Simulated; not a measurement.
# KCl, a composed functional: a self-consistent calculation at fixed positions

Program: an electronic-structure code (development build), plane waves with its own PAW datasets. The cell is a known structure type with other elements put in, then strained and with its atoms displaced. It was generated, and needn't be a real material.

## Input

Lengths are in Å, energies in eV and positions fractional. Keys for the starting density, mixing and convergence are left out.

```yaml
crystal:
  lattice:
    - [0.012347, 3.168876, 3.167698]
    - [3.154864, 0.015279, 3.164767]
    - [3.181124, 3.192204, -0.010981]
  atoms:
    - { symbol: K, position: [0.953445, 0.017261, 0.015042] }
    - { symbol: Cl, position: [0.54365, 0.452145, 0.54485] }
kpoints:
  mp_grid: { grid: [3, 3, 3], shift: [0, 0, 0] }
magnetization:
  spin_polarized: false
scf:
  occupations: { method: fermi_dirac }
hamiltonian:
  pseudopotentials: { kind: paw }
  xc:
    exchange: pbe
    correlation: pbe
    exx: { coeff: 0.118, omega: 0.179 }
basis:
  ecutwfc: 420
```

## Result

The hybrid ran on the mesh above. Its free energy and density were then corrected to a 5×5×5 mesh, by adding the change that a PBE run showed between the two meshes.

- Free energy: -2621.8991 eV per cell, -1310.9496 eV per atom (its zero depends on the PAW datasets)
- Valence electrons: 16
- k-points at the start of the run: 14
- Spin: not polarised

Electrons near each atom are the smooth valence density's integral over a sphere (radii in Å: K 1.40, Cl 1.28). The spheres may overlap, only waves up to 11 Å⁻¹ are summed, and the values aren't ionic charges.

| Atom | Electrons |
|---|---|
| K 1 | 7.85 |
| Cl 2 | 6.25 |

Long-wave Fourier components of the smooth valence density, as its integral over the cell times exp(-iG·r), in electrons:

| h k l | d, Å | Re | Im |
|---|---|---|---|
| 0 0 1 | 3.682 | 1.51 | 0.71 |
| 1 1 1 | 3.665 | 1.48 | 1.68 |
| 1 0 0 | 3.646 | 1.29 | 2.93 |
| 0 1 0 | 3.642 | 1.53 | -1.98 |
| 1 0 1 | 3.173 | 8.50 | -1.02 |
| 1 1 0 | 3.172 | 9.10 | 1.07 |
| 0 1 1 | 3.162 | 9.05 | -0.99 |
| 1 1 2 | 2.253 | 5.30 | -1.04 |
| 0 1 -1 | 2.246 | 5.23 | 1.03 |
| 1 0 -1 | 2.244 | 5.28 | 1.37 |
| 2 1 1 | 2.240 | 5.00 | 0.34 |
| 1 2 1 | 2.234 | 5.49 | 0.02 |
| 1 -1 0 | 2.226 | 4.86 | 0.34 |
| 1 0 2 | 1.921 | 1.96 | 1.13 |

This state isn't known to be the ground state.
